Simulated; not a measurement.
# K2AlF5, r2SCAN: a self-consistent calculation at fixed positions

Program: an electronic-structure code (development build), plane waves with its own PAW datasets. The cell matches entry 1000479 of the Crystallography Open Database, at 1.026 times its volume per atom.

## Input

Lengths are in Å, energies in eV and positions fractional. Keys for the starting density, mixing and convergence are left out.

```yaml
crystal:
  lattice:
    - [6.01610849, 0.0, 0.0]
    - [0.0, 6.01610849, 0.0]
    - [0.0, 0.0, 3.73069326]
  atoms:
    - { symbol: K, position: [0.0, 0.5, 0.5] }
    - { symbol: K, position: [0.5, 0.0, 0.5] }
    - { symbol: Al, position: [0.0, 0.0, 0.0] }
    - { symbol: F, position: [0.0, 0.0, 0.5] }
    - { symbol: F, position: [0.219, 0.219, 0.0] }
    - { symbol: F, position: [0.781, 0.219, 0.0] }
    - { symbol: F, position: [0.781, 0.781, 0.0] }
    - { symbol: F, position: [0.219, 0.781, 0.0] }
kpoints:
  mp_grid: { grid: [3, 3, 5], shift: [0.0, 0.0, 0.5] }
magnetization:
  spin_polarized: false
scf:
  occupations: { method: fermi_dirac, width: 0.1297 }
  lower_state_search: "off"
hamiltonian:
  pseudopotentials: { kind: paw }
  xc: r2scan
basis:
  ecutwfc: 500
```

## Result

- Free energy: -7687.6002 eV per cell, -960.9500 eV per atom (its zero depends on the PAW datasets)
- Energy extrapolated to zero smearing: -7687.6002 eV per cell
- Valence electrons: 56
- k-points at the start of the run: 9
- Spin: not polarised

Electrons near each atom are the smooth valence density's integral over a sphere (radii in Å: K 1.40, Al 1.40, F 0.96). The spheres may overlap, only waves up to 11 Å⁻¹ are summed, and the values aren't ionic charges.

| Atom | Electrons |
|---|---|
| K 1 | 7.82 |
| K 2 | 7.82 |
| Al 3 | 3.86 |
| F 4 | 6.83 |
| F 5 | 6.76 |
| F 6 | 6.76 |
| F 7 | 6.76 |
| F 8 | 6.76 |

Long-wave Fourier components of the smooth valence density, as its integral over the cell times exp(-iG·r), in electrons:

| h k l | d, Å | Re | Im |
|---|---|---|---|
| 0 1 0 | 6.016 | 13.6 | 0.00 |
| 1 0 0 | 6.016 | 13.6 | 0.00 |
| 1 1 0 | 4.254 | -4.66 | 0.00 |
| 1 -1 0 | 4.254 | -4.66 | 0.00 |
| 0 0 1 | 3.731 | 7.32 | 0.00 |
| 0 1 1 | 3.171 | -0.82 | 0.00 |
| 0 1 -1 | 3.171 | -0.82 | 0.00 |
| 1 0 1 | 3.171 | -0.82 | 0.00 |
| 1 0 -1 | 3.171 | -0.82 | 0.00 |
| 0 2 0 | 3.008 | -4.59 | 0.00 |
| 2 0 0 | 3.008 | -4.59 | 0.00 |
| 1 1 1 | 2.805 | 5.26 | 0.00 |
| 1 1 -1 | 2.805 | 5.26 | 0.00 |
| 1 -1 1 | 2.805 | 5.26 | 0.00 |

This state isn't known to be the ground state.
